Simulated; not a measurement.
# V2N4, PBE +U: a self-consistent calculation at fixed positions

Program: an electronic-structure code (development build), plane waves with its own PAW datasets. The cell is a known structure type with other elements put in, at an estimated volume. It was generated, and needn't be a real material.

## Input

Lengths are in Å, energies in eV and positions fractional. Keys for the starting density, mixing and convergence are left out.

```yaml
crystal:
  lattice:
    - [0.0, 4.891544, 0.0]
    - [-1.412069, 0.815257, 5.342087]
    - [1.412069, 0.815257, 5.342087]
  atoms:
    - { symbol: V, position: [0.0, 0.0, 0.0], spin: 2.0 }
    - { symbol: V, position: [0.5, 0.5, 0.5], spin: 2.0 }
    - { symbol: "N", position: [0.4115, 0.7655, 0.7655] }
    - { symbol: "N", position: [0.9115, 0.2655, 0.2655] }
    - { symbol: "N", position: [0.0885, 0.7345, 0.7345] }
    - { symbol: "N", position: [0.5885, 0.2345, 0.2345] }
kpoints:
  mp_grid: { grid: [4, 7, 7], shift: [0.5, 0.5, 0.5] }
magnetization:
  spin_polarized: true
scf:
  occupations: { method: fermi_dirac }
hamiltonian:
  pseudopotentials: { kind: paw }
  xc: pbe
  hubbard:
    sites: [{ species: V, l: d, u_eff: 3.31 }]
    projectors: all-electron-ortho-atomic
basis:
  ecutwfc: 420
```

## Result

- Free energy: -7343.2029 eV per cell, -1223.8672 eV per atom (its zero depends on the PAW datasets)
- Energy extrapolated to zero smearing: -7343.1668 eV per cell
- Valence electrons: 46
- k-points at the start of the run: 98 (the crystal's symmetry wasn't imposed)
- Spin: collinear
- Total spin moment of the cell: about 0.0 μB

Electrons near each atom are the smooth valence density's integral over a sphere (radii in Å: V 1.40, N 1.02). The spheres may overlap, only waves up to 11 Å⁻¹ are summed, and the values aren't ionic charges. The spin moments are the program's own, from other spheres that don't overlap.

| Atom | Electrons | Spin moment, μB |
|---|---|---|
| V 1 | 11.88 | -2.96 |
| V 2 | 11.88 | 2.96 |
| N 3 | 4.73 | -0.03 |
| N 4 | 4.73 | 0.03 |
| N 5 | 4.73 | 0.03 |
| N 6 | 4.73 | -0.03 |

Long-wave Fourier components of the smooth valence density, as its integral over the cell times exp(-iG·r), in electrons:

| h k l | d, Å | Re | Im |
|---|---|---|---|
| 0 1 1 | 5.342 | 5.20 | 0.00 |
| 0 2 2 | 2.671 | 26.0 | 0.00 |
| 1 0 1 | 2.418 | 18.6 | 0.00 |
| 1 1 0 | 2.418 | 18.6 | 0.00 |
| 2 0 0 | 2.418 | 18.5 | 0.00 |
| 1 0 -1 | 2.339 | 7.35 | 0.00 |
| 1 -1 0 | 2.339 | 7.35 | 0.00 |
| 2 1 1 | 2.339 | 7.22 | 0.00 |
| 1 1 2 | 2.088 | 10.2 | 0.00 |
| 1 2 1 | 2.088 | 10.2 | 0.00 |
| 2 -1 -1 | 2.088 | 10.2 | 0.00 |
| 1 -2 -1 | 1.944 | 17.1 | 0.00 |
| 1 -1 -2 | 1.944 | 17.1 | 0.00 |
| 2 2 2 | 1.944 | 17.0 | 0.00 |

This state isn't known to be the ground state.
